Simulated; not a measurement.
# Na2Tl, r2SCAN: a self-consistent calculation at fixed positions

Program: an electronic-structure code (development build), plane waves with its own PAW datasets. The cell is a crystal's, with a point defect. It was generated, and needn't be a real material.

## Input

Lengths are in Å, energies in eV and positions fractional. Keys for the starting density, mixing and convergence are left out.

```yaml
crystal:
  lattice:
    - [0.050971, 3.670673, 3.769847]
    - [3.707483, 0.073005, 3.747813]
    - [3.699731, 3.640887, 0.080758]
  atoms:
    - { symbol: Na, position: [0.076301, 0.187061, 0.10976] }
    - { symbol: Na, position: [0.893432, 0.855141, 0.877131] }
    - { symbol: Tl, position: [0.683771, 0.571762, 0.658616] }
kpoints:
  mp_grid: { grid: [4, 4, 4], shift: [0.5, 0.5, 0.0] }
magnetization:
  spin_polarized: false
scf:
  occupations: { method: fermi_dirac }
  lower_state_search: "off"
hamiltonian:
  pseudopotentials: { kind: paw }
  xc: r2scan
basis:
  ecutwfc: 500
```

## Result

- Free energy: -14435.3238 eV per cell, -4811.7746 eV per atom (its zero depends on the PAW datasets)
- Energy extrapolated to zero smearing: -14435.2954 eV per cell
- Valence electrons: 31
- k-points at the start of the run: 32
- Spin: not polarised

Electrons near each atom are the smooth valence density's integral over a sphere (radii in Å: Na 1.40, Tl 1.40). The spheres may overlap, only waves up to 11 Å⁻¹ are summed, and the values aren't ionic charges.

| Atom | Electrons |
|---|---|
| Na 1 | 8.24 |
| Na 2 | 8.32 |
| Tl 3 | 11.26 |

Long-wave Fourier components of the smooth valence density, as its integral over the cell times exp(-iG·r), in electrons:

| h k l | d, Å | Re | Im |
|---|---|---|---|
| 1 1 1 | 4.318 | -2.43 | 4.73 |
| 1 0 0 | 4.239 | 8.65 | 9.64 |
| 0 1 0 | 4.204 | -0.91 | 2.99 |
| 0 0 1 | 4.194 | 6.01 | 8.16 |
| 1 1 0 | 3.717 | -0.95 | -8.34 |
| 0 1 1 | 3.678 | -1.83 | -7.96 |
| 1 0 1 | 3.618 | -0.82 | -6.29 |
| 1 2 1 | 2.635 | -17.9 | 1.04 |
| 2 1 1 | 2.630 | -17.0 | 2.19 |
| 1 1 2 | 2.594 | -17.6 | 1.99 |
| 1 0 -1 | 2.594 | 18.0 | -0.25 |
| 1 -1 0 | 2.564 | 15.1 | -1.20 |
| 0 1 -1 | 2.557 | 16.4 | 0.92 |
| 2 2 1 | 2.264 | -5.60 | -3.85 |

This state isn't known to be the ground state.
